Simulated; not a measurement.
# K2CdCl4, PBE: a self-consistent calculation at fixed positions

Program: an electronic-structure code (development build), plane waves with its own PAW datasets. The cell is a known structure type with other elements put in, then strained and with its atoms displaced. It was generated, and needn't be a real material.

## Input

Lengths are in Å, energies in eV and positions fractional. Keys for the starting density, mixing and convergence are left out.

```yaml
crystal:
  lattice:
    - [0.079292, 5.24492, -0.190509]
    - [4.996796, 0.079292, -0.046295]
    - [2.612327, 2.967789, -8.304117]
  atoms:
    - { symbol: K, position: [0.350694, 0.365367, 0.275949] }
    - { symbol: K, position: [0.627799, 0.629952, 0.722983] }
    - { symbol: Cd, position: [0.015155, 0.99526, 0.996471] }
    - { symbol: Cl, position: [0.146941, 0.164821, 0.697672] }
    - { symbol: Cl, position: [0.837574, 0.851734, 0.310076] }
    - { symbol: Cl, position: [0.482738, 0.004422, 0.008679] }
    - { symbol: Cl, position: [0.000906, 0.515171, 0.007453] }
kpoints:
  mp_grid: { grid: [4, 4, 3], shift: [0.0, 0.0, 0.0] }
magnetization:
  spin_polarized: false
scf:
  occupations: { method: fermi_dirac }
  lower_state_search: "off"
hamiltonian:
  pseudopotentials: { kind: paw }
  xc: pbe
basis:
  ecutwfc: 420
```

## Result

- Free energy: -15658.7179 eV per cell, -2236.9597 eV per atom (its zero depends on the PAW datasets)
- Energy extrapolated to zero smearing: -15658.7179 eV per cell
- Valence electrons: 66
- k-points at the start of the run: 26
- Spin: not polarised

Electrons near each atom are the smooth valence density's integral over a sphere (radii in Å: K 1.40, Cd 1.40, Cl 1.28). The spheres may overlap, only waves up to 11 Å⁻¹ are summed, and the values aren't ionic charges.

| Atom | Electrons |
|---|---|
| K 1 | 7.78 |
| K 2 | 7.78 |
| Cd 3 | 18.79 |
| Cl 4 | 6.23 |
| Cl 5 | 6.21 |
| Cl 6 | 6.26 |
| Cl 7 | 6.31 |

Long-wave Fourier components of the smooth valence density, as its integral over the cell times exp(-iG·r), in electrons:

| h k l | d, Å | Re | Im |
|---|---|---|---|
| 0 0 1 | 8.168 | 24.4 | -0.17 |
| 1 0 1 | 5.092 | 14.5 | -2.33 |
| 1 0 0 | 4.880 | 14.1 | -2.51 |
| 0 1 1 | 4.799 | 14.8 | 0.54 |
| 0 1 0 | 4.754 | 13.6 | 0.43 |
| 0 0 2 | 4.084 | 6.06 | 0.03 |
| 1 0 2 | 3.919 | 16.6 | -0.47 |
| 0 1 2 | 3.712 | 16.7 | 2.49 |
| 1 1 1 | 3.668 | 26.8 | 0.66 |
| 0 1 -1 | 3.651 | 16.1 | 0.81 |
| 1 0 -1 | 3.642 | 16.3 | -2.31 |
| 1 -1 0 | 3.560 | 26.2 | -1.36 |
| 1 1 2 | 3.429 | 1.28 | 0.57 |
| 1 -1 1 | 3.310 | 1.86 | -2.28 |

This state isn't known to be the ground state.
